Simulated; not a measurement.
# NdGa2Ru3, r2SCAN: a self-consistent calculation at fixed positions

Program: an electronic-structure code (development build), plane waves with its own PAW datasets. The cell is a known structure type with other elements put in, then strained and with its atoms displaced. It was generated, and needn't be a real material.

## Input

Lengths are in Å, energies in eV and positions fractional. Keys for the starting density, mixing and convergence are left out.

```yaml
crystal:
  lattice:
    - [6.006147, 0.054284, 0.006967]
    - [-2.956062, 5.142155, -0.057732]
    - [0.003787, -0.034046, 3.314917]
  atoms:
    - { symbol: Nd, position: [0.985151, 0.019473, 0.999879] }
    - { symbol: Ga, position: [0.329116, 0.652866, 0.034917] }
    - { symbol: Ga, position: [0.684921, 0.331404, 0.995921] }
    - { symbol: Ru, position: [0.523679, 0.012427, 0.477235] }
    - { symbol: Ru, position: [0.47569, 0.471054, 0.497034] }
    - { symbol: Ru, position: [0.009701, 0.526638, 0.484224] }
kpoints:
  mp_grid: { grid: [4, 4, 5], shift: [0.0, 0.5, 0.5] }
magnetization:
  spin_polarized: false
scf:
  occupations: { method: gaussian, width: 0.0899 }
  lower_state_search: standard
hamiltonian:
  pseudopotentials: { kind: paw }
  xc: r2scan
basis:
  ecutwfc: 500
```

## Result

- Free energy: -32595.3595 eV per cell, -5432.5599 eV per atom (its zero depends on the PAW datasets)
- Energy extrapolated to zero smearing: -32595.3318 eV per cell
- Valence electrons: 88
- k-points at the start of the run: 40
- Spin: not polarised

Electrons near each atom are the smooth valence density's integral over a sphere (radii in Å: Nd 1.40, Ga 1.40, Ru 1.40). The spheres may overlap, only waves up to 11 Å⁻¹ are summed, and the values aren't ionic charges.

| Atom | Electrons |
|---|---|
| Nd 1 | 11.46 |
| Ga 2 | 13.02 |
| Ga 3 | 13.02 |
| Ru 4 | 15.32 |
| Ru 5 | 15.30 |
| Ru 6 | 15.37 |

Long-wave Fourier components of the smooth valence density, as its integral over the cell times exp(-iG·r), in electrons:

| h k l | d, Å | Re | Im |
|---|---|---|---|
| 1 0 0 | 5.234 | -12.6 | 0.56 |
| 0 1 0 | 5.168 | -14.7 | -3.13 |
| 1 -1 0 | 5.152 | -15.0 | 2.51 |
| 0 0 1 | 3.314 | -5.19 | -4.65 |
| 1 1 0 | 3.012 | 14.8 | 7.52 |
| 2 -1 0 | 3.003 | 14.2 | -4.25 |
| 1 -2 0 | 2.965 | 14.1 | 4.05 |
| 0 1 -1 | 2.817 | 3.83 | -1.27 |
| 1 0 -1 | 2.811 | 9.00 | 0.29 |
| 1 -1 1 | 2.804 | 7.42 | 5.28 |
| 1 0 1 | 2.790 | 5.33 | 3.03 |
| 1 -1 -1 | 2.772 | 3.51 | -0.24 |
| 0 1 1 | 2.764 | 7.17 | 0.26 |
| 2 0 0 | 2.617 | 19.2 | 0.92 |

This state isn't known to be the ground state.
